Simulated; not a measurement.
# MgRe2, r2SCAN: a self-consistent calculation at fixed positions

Program: an electronic-structure code (development build), plane waves with its own PAW datasets. The cell is a known structure type with other elements put in, at an estimated volume. It was generated, and needn't be a real material.

## Input

Lengths are in Å, energies in eV and positions fractional. Keys for the starting density, mixing and convergence are left out.

```yaml
crystal:
  lattice:
    - [3.169491, 0.0, 0.0]
    - [-1.584745, 2.744862, 0.0]
    - [0.0, 0.0, 5.207614]
  atoms:
    - { symbol: Mg, position: [0.0, 0.0, 0.0] }
    - { symbol: Re, position: [0.33333, 0.66667, 0.25] }
    - { symbol: Re, position: [0.66667, 0.33333, 0.75] }
kpoints:
  mp_grid: { grid: [7, 7, 4], shift: [0.0, 0.0, 0.0] }
magnetization:
  spin_polarized: false
scf:
  occupations: { method: methfessel_paxton, width: 0.1733 }
  lower_state_search: "off"
hamiltonian:
  pseudopotentials: { kind: paw }
  xc: r2scan
basis:
  ecutwfc: 500
```

## Result

- Free energy: -23679.0994 eV per cell, -7893.0331 eV per atom (its zero depends on the PAW datasets)
- Energy extrapolated to zero smearing: -23679.0992 eV per cell
- Valence electrons: 40
- k-points at the start of the run: 28
- Spin: not polarised

Electrons near each atom are the smooth valence density's integral over a sphere (radii in Å: Mg 1.40, Re 1.40). The spheres may overlap, only waves up to 11 Å⁻¹ are summed, and the values aren't ionic charges.

| Atom | Electrons |
|---|---|
| Mg 1 | 11.52 |
| Re 2 | 13.64 |
| Re 3 | 13.64 |

Long-wave Fourier components of the smooth valence density, as its integral over the cell times exp(-iG·r), in electrons:

| h k l | d, Å | Re | Im |
|---|---|---|---|
| 0 0 1 | 5.208 | 8.75 | 0.00 |
| 0 1 0 | 2.745 | -0.51 | 0.00 |
| 1 0 0 | 2.745 | -0.51 | 0.00 |
| 1 -1 0 | 2.745 | -0.51 | 0.00 |
| 0 0 2 | 2.604 | -7.19 | 0.00 |
| 0 1 1 | 2.428 | 17.2 | 0.00 |
| 0 1 -1 | 2.428 | -4.47 | 0.00 |
| 1 0 1 | 2.428 | -4.47 | 0.00 |
| 1 0 -1 | 2.428 | 17.2 | 0.00 |
| 1 -1 1 | 2.428 | 17.2 | 0.00 |
| 1 -1 -1 | 2.428 | -4.47 | 0.00 |
| 0 1 2 | 1.889 | 9.59 | 0.00 |
| 0 1 -2 | 1.889 | 9.49 | 0.00 |
| 1 0 2 | 1.889 | 9.49 | 0.00 |

This state isn't known to be the ground state.
